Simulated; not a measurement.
# Fe, r2SCAN: a self-consistent calculation at fixed positions

Program: an electronic-structure code (development build), plane waves with its own PAW datasets. The system is an isolated atom, molecule or cluster in a periodic box.

## Input

Lengths are in Å, energies in eV and positions fractional. Keys for the starting density, mixing and convergence are left out.

```yaml
crystal:
  lattice:
    - [9.656015, 0.0, 0.0]
    - [0.0, 9.509198, 0.0]
    - [0.0, 0.0, 9.530149]
  atoms:
    - { symbol: Fe, position: [0.5, 0.5, 0.5], spin: 4.0 }
kpoints:
  mp_grid: { grid: [1, 1, 1], shift: [0.0, 0.0, 0.0] }
magnetization:
  spin_polarized: true
scf:
  occupations: { method: fermi_dirac }
hamiltonian:
  pseudopotentials: { kind: paw }
  xc: r2scan
basis:
  ecutwfc: 500
```

## Result

- Free energy: -4481.2355 eV per cell, -4481.2355 eV per atom (its zero depends on the PAW datasets)
- Energy extrapolated to zero smearing: -4481.2323 eV per cell
- Valence electrons: 16
- k-points at the start of the run: 1
- Spin: collinear
- Total spin moment of the cell: about 4.0 μB

Electrons near each atom are the smooth valence density's integral over a sphere (radii in Å: Fe 1.40). The spheres may overlap, only waves up to 11 Å⁻¹ are summed, and the values aren't ionic charges. The spin moments are the program's own, from other spheres that don't overlap.

| Atom | Electrons | Spin moment, μB |
|---|---|---|
| Fe 1 | 14.69 | 4.00 |

Long-wave Fourier components of the smooth valence density, as its integral over the cell times exp(-iG·r), in electrons:

| h k l | d, Å | Re | Im |
|---|---|---|---|
| 1 0 0 | 9.656 | -15.4 | 0.00 |
| 0 0 1 | 9.530 | -15.3 | 0.00 |
| 0 1 0 | 9.509 | -15.3 | 0.00 |
| 1 0 1 | 6.783 | 14.7 | 0.00 |
| 1 0 -1 | 6.783 | 14.7 | 0.00 |
| 1 1 0 | 6.775 | 14.7 | 0.00 |
| 1 -1 0 | 6.775 | 14.7 | 0.00 |
| 0 1 1 | 6.731 | 14.6 | 0.00 |
| 0 1 -1 | 6.731 | 14.6 | 0.00 |
| 1 1 1 | 5.522 | -14.1 | 0.00 |
| 1 1 -1 | 5.522 | -14.1 | 0.00 |
| 1 -1 1 | 5.522 | -14.1 | 0.00 |
| 1 -1 -1 | 5.522 | -14.1 | 0.00 |
| 2 0 0 | 4.828 | 13.9 | 0.00 |

This state isn't known to be the ground state.
